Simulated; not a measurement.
# FeF6Rb2K, PBE: a self-consistent calculation at fixed positions

Program: an electronic-structure code (development build), plane waves with its own PAW datasets. The cell is strained, with displaced atoms. It was generated, and needn't be a real material.

## Input

Lengths are in Å, energies in eV and positions fractional. Keys for the starting density, mixing and convergence are left out.

```yaml
crystal:
  lattice:
    - [0.001049, 4.432988, 4.430946]
    - [4.428127, -0.002844, 4.434839]
    - [4.426624, 4.435379, -0.001341]
  atoms:
    - { symbol: Fe, position: [0.953203, 0.994621, 0.027648] }
    - { symbol: F, position: [0.747213, 0.222939, 0.240871] }
    - { symbol: F, position: [0.192126, 0.761289, 0.223678] }
    - { symbol: F, position: [0.218099, 0.781467, 0.782092] }
    - { symbol: F, position: [0.789073, 0.225661, 0.757283] }
    - { symbol: F, position: [0.217234, 0.191536, 0.804581] }
    - { symbol: F, position: [0.774719, 0.751833, 0.227233] }
    - { symbol: Rb, position: [0.258277, 0.266073, 0.248838] }
    - { symbol: Rb, position: [0.743894, 0.759898, 0.760503] }
    - { symbol: K, position: [0.497493, 0.501871, 0.512103] }
kpoints:
  mp_grid: { grid: [4, 4, 4], shift: [0.0, 0.5, 0.5] }
magnetization:
  spin_polarized: false
scf:
  occupations: { method: fermi_dirac }
  lower_state_search: "off"
hamiltonian:
  pseudopotentials: { kind: paw }
  xc: pbe
basis:
  ecutwfc: 420
```

## Result

- Free energy: -17410.6697 eV per cell, -1741.0670 eV per atom (its zero depends on the PAW datasets)
- Energy extrapolated to zero smearing: -17410.5356 eV per cell
- Valence electrons: 85
- k-points at the start of the run: 32
- Spin: not polarised

Electrons near each atom are the smooth valence density's integral over a sphere (radii in Å: Fe 1.40, F 0.96, Rb 1.40, K 1.40). The spheres may overlap, only waves up to 11 Å⁻¹ are summed, and the values aren't ionic charges.

| Atom | Electrons |
|---|---|
| Fe 1 | 16.05 |
| F 2 | 6.68 |
| F 3 | 6.68 |
| F 4 | 6.67 |
| F 5 | 6.68 |
| F 6 | 6.65 |
| F 7 | 6.71 |
| Rb 8 | 7.45 |
| Rb 9 | 7.44 |
| K 10 | 7.97 |

Long-wave Fourier components of the smooth valence density, as its integral over the cell times exp(-iG·r), in electrons:

| h k l | d, Å | Re | Im |
|---|---|---|---|
| 0 1 0 | 5.121 | 12.7 | 1.01 |
| 0 0 1 | 5.119 | 13.2 | -2.14 |
| 1 1 1 | 5.116 | 15.2 | 3.40 |
| 1 0 0 | 5.115 | 13.0 | 4.21 |
| 1 0 1 | 4.436 | 21.5 | -0.25 |
| 1 1 0 | 4.434 | 20.6 | 5.39 |
| 0 1 1 | 4.427 | 20.9 | 2.23 |
| 0 1 -1 | 3.138 | 15.7 | 0.30 |
| 2 1 1 | 3.134 | 15.7 | 1.66 |
| 1 2 1 | 3.134 | 15.3 | -0.91 |
| 1 -1 0 | 3.134 | 15.2 | 0.53 |
| 1 1 2 | 3.133 | 15.9 | -4.01 |
| 1 0 -1 | 3.132 | 14.3 | 2.59 |
| 1 -1 1 | 2.675 | 4.85 | 0.16 |

This state isn't known to be the ground state.
